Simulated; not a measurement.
# Cs2Be2Zn2Te6, PBE with spin-orbit coupling: a self-consistent calculation at fixed positions

Program: an electronic-structure code (development build), plane waves with its own PAW datasets. The cell is a known structure type with other elements put in, then strained and with its atoms displaced. It was generated, and needn't be a real material.

## Input

Lengths are in Å, energies in eV and positions fractional. Keys for the starting density, mixing and convergence are left out.

```yaml
crystal:
  lattice:
    - [4.098706, 0.032156, -0.120063]
    - [1.990661, -7.80527, -0.152722]
    - [0.314217, -0.132906, -10.890407]
  atoms:
    - { symbol: Cs, position: [0.257767, 0.468855, 0.763692] }
    - { symbol: Cs, position: [0.788868, 0.481824, 0.246511] }
    - { symbol: Be, position: [0.982342, 0.994343, 0.488074] }
    - { symbol: Be, position: [0.97453, 0.979175, 0.999116] }
    - { symbol: Zn, position: [0.544486, 0.079282, 0.258596] }
    - { symbol: Zn, position: [0.546216, 0.938831, 0.71834] }
    - { symbol: Te, position: [0.971708, 0.881686, 0.245131] }
    - { symbol: Te, position: [0.875593, 0.132677, 0.736706] }
    - { symbol: Te, position: [0.364583, 0.278795, 0.461148] }
    - { symbol: Te, position: [0.606876, 0.717294, 0.933037] }
    - { symbol: Te, position: [0.561947, 0.730732, 0.563849] }
    - { symbol: Te, position: [0.345961, 0.232627, 0.0528] }
kpoints:
  mp_grid: { grid: [5, 3, 2], shift: [0.0, 0.0, 0.0] }
magnetization:
  noncollinear: true
  spin_orbit: true
scf:
  occupations: { method: gaussian, width: 0.042 }
hamiltonian:
  pseudopotentials: { kind: paw_fr }
  xc: pbe
basis:
  ecutwfc: 420
```

## Result

- Free energy: -60068.8690 eV per cell, -5005.7391 eV per atom (its zero depends on the PAW datasets)
- Energy extrapolated to zero smearing: -60068.8663 eV per cell
- Valence electrons: 142
- k-points at the start of the run: 16
- Spin: spinor wavefunctions, with every site's spin moment under 0.01 μB

Electrons near each atom are the smooth valence density's integral over a sphere (radii in Å: Cs 1.40, Be 1.31, Zn 1.40, Te 1.40). The spheres may overlap, only waves up to 11 Å⁻¹ are summed, and the values aren't ionic charges.

| Atom | Electrons |
|---|---|
| Cs 1 | 6.76 |
| Cs 2 | 6.73 |
| Be 3 | 1.15 |
| Be 4 | 1.17 |
| Zn 5 | 11.77 |
| Zn 6 | 11.53 |
| Te 7 | 14.45 |
| Te 8 | 14.24 |
| Te 9 | 14.08 |
| Te 10 | 14.06 |
| Te 11 | 14.15 |
| Te 12 | 14.13 |

Long-wave Fourier components of the smooth valence density, as its integral over the cell times exp(-iG·r), in electrons:

| h k l | d, Å | Re | Im |
|---|---|---|---|
| 0 0 1 | 10.874 | -3.32 | 3.14 |
| 0 1 0 | 7.819 | 23.5 | -4.18 |
| 0 1 1 | 6.424 | -8.64 | -1.75 |
| 0 1 -1 | 6.275 | 6.89 | 2.86 |
| 0 0 2 | 5.437 | -15.8 | -6.57 |
| 0 1 2 | 4.517 | -26.7 | -7.86 |
| 0 1 -2 | 4.413 | -24.8 | 7.61 |
| 1 0 0 | 3.976 | -30.2 | 9.04 |
| 1 1 0 | 3.944 | -23.1 | 7.79 |
| 0 2 0 | 3.909 | -21.5 | -4.00 |
| 1 0 1 | 3.796 | -2.26 | -7.66 |
| 1 1 1 | 3.784 | 17.4 | 1.30 |
| 0 2 1 | 3.708 | 9.69 | -10.0 |
| 1 0 -1 | 3.675 | 11.5 | 8.24 |

This state isn't known to be the ground state.
